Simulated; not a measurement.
# Te4Th2I4, PBE: a self-consistent calculation at fixed positions

Program: an electronic-structure code (development build), plane waves with its own PAW datasets. The cell matches entry 1526370 of the Crystallography Open Database, at 1.020 times its volume per atom.

## Input

Lengths are in Å, energies in eV and positions fractional. Keys for the starting density, mixing and convergence are left out.

```yaml
crystal:
  lattice:
    - [7.693627, 0.0, 0.0]
    - [3.846813, -7.216425, 0.0]
    - [2.822007, 0.0, -7.249295]
  atoms:
    - { symbol: Te, position: [0.1343, 0.0, 0.6549] }
    - { symbol: Te, position: [0.8657, 0.0, 0.3451] }
    - { symbol: Th, position: [0.1415, 0.717, 0.0] }
    - { symbol: Th, position: [0.8585, 0.283, 0.0] }
    - { symbol: Te, position: [0.6537, 0.0, 0.125] }
    - { symbol: Te, position: [0.3463, 0.0, 0.875] }
    - { symbol: I, position: [0.4366, 0.5846, 0.2549] }
    - { symbol: I, position: [0.9788, 0.5846, 0.7451] }
    - { symbol: I, position: [0.5634, 0.4154, 0.7451] }
    - { symbol: I, position: [0.0212, 0.4154, 0.2549] }
kpoints:
  mp_grid: { grid: [3, 3, 3], shift: [0.0, 0.5, 0.5] }
magnetization:
  spin_polarized: false
scf:
  occupations: { method: fermi_dirac }
  lower_state_search: "off"
hamiltonian:
  pseudopotentials: { kind: paw }
  xc: pbe
basis:
  ecutwfc: 420
```

## Result

- Free energy: -84448.9271 eV per cell, -8444.8927 eV per atom (its zero depends on the PAW datasets)
- Energy extrapolated to zero smearing: -84448.9241 eV per cell
- Valence electrons: 156
- k-points at the start of the run: 10
- Spin: not polarised

Electrons near each atom are the smooth valence density's integral over a sphere (radii in Å: Te 1.40, Th 1.40, I 1.40). The spheres may overlap, only waves up to 11 Å⁻¹ are summed, and the values aren't ionic charges.

| Atom | Electrons |
|---|---|
| Te 1 | 14.11 |
| Te 2 | 14.11 |
| Th 3 | 8.47 |
| Th 4 | 8.47 |
| Te 5 | 14.11 |
| Te 6 | 14.11 |
| I 7 | 15.12 |
| I 8 | 15.12 |
| I 9 | 15.12 |
| I 10 | 15.12 |

Long-wave Fourier components of the smooth valence density, as its integral over the cell times exp(-iG·r), in electrons:

| h k l | d, Å | Re | Im |
|---|---|---|---|
| 0 0 1 | 7.249 | 21.3 | 0.00 |
| 0 1 0 | 7.216 | 0.64 | 0.00 |
| 1 0 0 | 6.421 | 16.0 | 0.00 |
| 1 1 0 | 6.421 | 16.0 | 0.00 |
| 1 0 1 | 5.840 | 7.07 | 0.00 |
| 1 1 1 | 5.840 | 7.07 | 0.00 |
| 0 1 1 | 5.114 | 2.19 | 0.00 |
| 0 1 -1 | 5.114 | 2.19 | 0.00 |
| 1 0 -1 | 4.180 | -25.4 | 0.00 |
| 1 1 -1 | 4.180 | -25.4 | 0.00 |
| 1 -1 0 | 3.995 | -12.8 | 0.00 |
| 1 2 0 | 3.995 | -12.8 | 0.00 |
| 1 -1 1 | 3.842 | 34.1 | 0.00 |
| 1 2 1 | 3.842 | 34.1 | 0.00 |

This state isn't known to be the ground state.
